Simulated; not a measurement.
# NiSbHo, a composed functional: a self-consistent calculation at fixed positions

Program: an electronic-structure code (development build), plane waves with its own PAW datasets. The cell is strained, with displaced atoms. It was generated, and needn't be a real material.

## Input

Lengths are in Å, energies in eV and positions fractional. Keys for the starting density, mixing and convergence are left out.

```yaml
crystal:
  lattice:
    - [0.046155, 3.154174, 3.187675]
    - [3.268485, -0.015482, 3.249312]
    - [3.197814, 3.14514, 0.055189]
  atoms:
    - { symbol: Ni, position: [0.25787, 0.254049, 0.258698] }
    - { symbol: Sb, position: [0.005776, 0.991489, 0.030169] }
    - { symbol: Ho, position: [0.502432, 0.489129, 0.486347] }
kpoints:
  mp_grid: { grid: [5, 5, 5], shift: [0.0, 0.5, 0.5] }
magnetization:
  spin_polarized: false
scf:
  occupations: { method: fermi_dirac }
  lower_state_search: standard
hamiltonian:
  pseudopotentials: { kind: paw }
  xc: { exchange: r2scan, correlation: pbe }
basis:
  ecutwfc: 500
```

## Result

- Free energy: -23671.8822 eV per cell, -7890.6274 eV per atom (its zero depends on the PAW datasets)
- Energy extrapolated to zero smearing: -23671.6841 eV per cell
- Valence electrons: 54
- k-points at the start of the run: 63
- Spin: not polarised

Electrons near each atom are the smooth valence density's integral over a sphere (radii in Å: Ni 1.38, Sb 1.40, Ho 1.40). The spheres may overlap, only waves up to 11 Å⁻¹ are summed, and the values aren't ionic charges.

| Atom | Electrons |
|---|---|
| Ni 1 | 17.72 |
| Sb 2 | 13.25 |
| Ho 3 | 18.97 |

Long-wave Fourier components of the smooth valence density, as its integral over the cell times exp(-iG·r), in electrons:

| h k l | d, Å | Re | Im |
|---|---|---|---|
| 0 1 0 | 3.735 | -5.30 | -15.5 |
| 1 1 1 | 3.711 | -2.97 | 10.9 |
| 1 0 0 | 3.641 | -5.65 | -15.0 |
| 0 0 1 | 3.627 | -5.85 | -18.1 |
| 0 1 1 | 3.208 | 9.20 | 2.03 |
| 1 1 0 | 3.189 | 9.37 | 1.96 |
| 1 0 1 | 3.157 | 9.03 | 0.36 |
| 1 2 1 | 2.304 | 29.0 | -0.39 |
| 1 -1 0 | 2.259 | 28.8 | -1.76 |
| 0 1 -1 | 2.246 | 28.6 | 1.75 |
| 1 1 2 | 2.242 | 27.8 | -2.09 |
| 2 1 1 | 2.242 | 28.3 | -2.11 |
| 1 0 -1 | 2.222 | 28.4 | -0.01 |
| 0 2 1 | 1.955 | -2.17 | 7.71 |

This state isn't known to be the ground state.
